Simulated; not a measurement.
# Mg2Bi2Pr, PBE: a self-consistent calculation at fixed positions

Program: an electronic-structure code (development build), plane waves with its own PAW datasets. The cell is a known structure type with other elements put in, then strained and with its atoms displaced. It was generated, and needn't be a real material.

## Input

Lengths are in Å, energies in eV and positions fractional. Keys for the starting density, mixing and convergence are left out.

```yaml
crystal:
  lattice:
    - [2.505302, 4.219802, 0.087469]
    - [-2.43984, 4.182007, 0.088618]
    - [-0.001865, 0.16507, 7.980535]
  atoms:
    - { symbol: Mg, position: [0.294991, 0.345061, 0.585091] }
    - { symbol: Mg, position: [0.716732, 0.722201, 0.393136] }
    - { symbol: Bi, position: [0.358749, 0.325523, 0.246319] }
    - { symbol: Bi, position: [0.699721, 0.606024, 0.750455] }
    - { symbol: Pr, position: [0.926908, 0.007165, 0.004139] }
kpoints:
  mp_grid: { grid: [4, 4, 3], shift: [0.0, 0.5, 0.0] }
magnetization:
  spin_polarized: false
scf:
  occupations: { method: fermi_dirac }
  lower_state_search: "off"
hamiltonian:
  pseudopotentials: { kind: paw }
  xc: pbe
basis:
  ecutwfc: 420
```

## Result

- Free energy: -35576.0233 eV per cell, -7115.2047 eV per atom (its zero depends on the PAW datasets)
- Energy extrapolated to zero smearing: -35575.7010 eV per cell
- Valence electrons: 63
- k-points at the start of the run: 24
- Spin: not polarised

Electrons near each atom are the smooth valence density's integral over a sphere (radii in Å: Mg 1.40, Bi 1.40, Pr 1.40). The spheres may overlap, only waves up to 11 Å⁻¹ are summed, and the values aren't ionic charges.

| Atom | Electrons |
|---|---|
| Mg 1 | 8.90 |
| Mg 2 | 8.88 |
| Bi 3 | 13.04 |
| Bi 4 | 12.99 |
| Pr 5 | 10.40 |

Long-wave Fourier components of the smooth valence density, as its integral over the cell times exp(-iG·r), in electrons:

| h k l | d, Å | Re | Im |
|---|---|---|---|
| 0 0 1 | 7.975 | -3.71 | -1.33 |
| 1 0 0 | 4.290 | -6.69 | 5.72 |
| 0 1 0 | 4.232 | -11.1 | -2.02 |
| 1 1 0 | 4.198 | -13.1 | 6.19 |
| 0 0 2 | 3.988 | -7.21 | -0.07 |
| 1 0 1 | 3.811 | 1.08 | 6.56 |
| 1 1 1 | 3.780 | 30.0 | 2.64 |
| 0 1 1 | 3.773 | 5.15 | -5.81 |
| 1 0 -1 | 3.746 | 17.7 | 0.71 |
| 0 1 -1 | 3.705 | 18.5 | 3.81 |
| 1 1 -1 | 3.652 | 3.07 | -2.08 |
| 1 1 2 | 2.953 | 14.9 | 1.79 |
| 1 0 2 | 2.951 | -1.70 | -0.35 |
| 0 1 2 | 2.934 | 0.79 | 2.71 |

This state isn't known to be the ground state.
